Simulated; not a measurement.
# SeU, PBE: a self-consistent calculation at fixed positions

Program: an electronic-structure code (development build), plane waves with its own PAW datasets. The cell matches entry 2300551 of the Crystallography Open Database, at 1.049 times its volume per atom.

## Input

Lengths are in Å, energies in eV and positions fractional. Keys for the starting density, mixing and convergence are left out.

```yaml
crystal:
  lattice:
    - [0.0, 2.924652, 2.924652]
    - [2.924652, 0.0, 2.924652]
    - [2.924652, 2.924652, 0.0]
  atoms:
    - { symbol: Se, position: [0.0, 0.0, 0.0] }
    - { symbol: U, position: [0.5, 0.5, 0.5] }
kpoints:
  mp_grid: { grid: [5, 5, 5], shift: [0.0, 0.0, 0.0] }
magnetization:
  spin_polarized: false
scf:
  occupations: { method: fermi_dirac }
  lower_state_search: "off"
hamiltonian:
  pseudopotentials: { kind: paw }
  xc: pbe
basis:
  ecutwfc: 420
```

## Result

- Free energy: -19561.2894 eV per cell, -9780.6447 eV per atom (its zero depends on the PAW datasets)
- Energy extrapolated to zero smearing: -19561.1281 eV per cell
- Valence electrons: 30
- k-points at the start of the run: 10
- Spin: not polarised

Electrons near each atom are the smooth valence density's integral over a sphere (radii in Å: Se 1.40, U 1.40). The spheres may overlap, only waves up to 11 Å⁻¹ are summed, and the values aren't ionic charges.

| Atom | Electrons |
|---|---|
| Se 1 | 15.28 |
| U 2 | 10.91 |

Long-wave Fourier components of the smooth valence density, as the integral over the cell of the density times exp(-iG·r), in electrons:

| h k l | d, Å | Re | Im |
|---|---|---|---|
| 0 1 0 | 3.377 | 5.15 | 0.00 |
| 1 0 0 | 3.377 | 5.15 | 0.00 |
| 0 0 1 | 3.377 | 5.15 | 0.00 |
| 1 1 1 | 3.377 | 5.15 | 0.00 |
| 0 1 1 | 2.925 | 15.9 | 0.00 |
| 1 0 1 | 2.925 | 15.9 | 0.00 |
| 1 1 0 | 2.925 | 15.9 | 0.00 |
| 0 1 -1 | 2.068 | 10.4 | 0.00 |
| 1 0 -1 | 2.068 | 10.4 | 0.00 |
| 1 1 2 | 2.068 | 10.4 | 0.00 |
| 1 2 1 | 2.068 | 10.4 | 0.00 |
| 1 -1 0 | 2.068 | 10.4 | 0.00 |
| 2 1 1 | 2.068 | 10.4 | 0.00 |
| 0 2 1 | 1.764 | 5.52 | 0.00 |

This state isn't known to be the ground state.
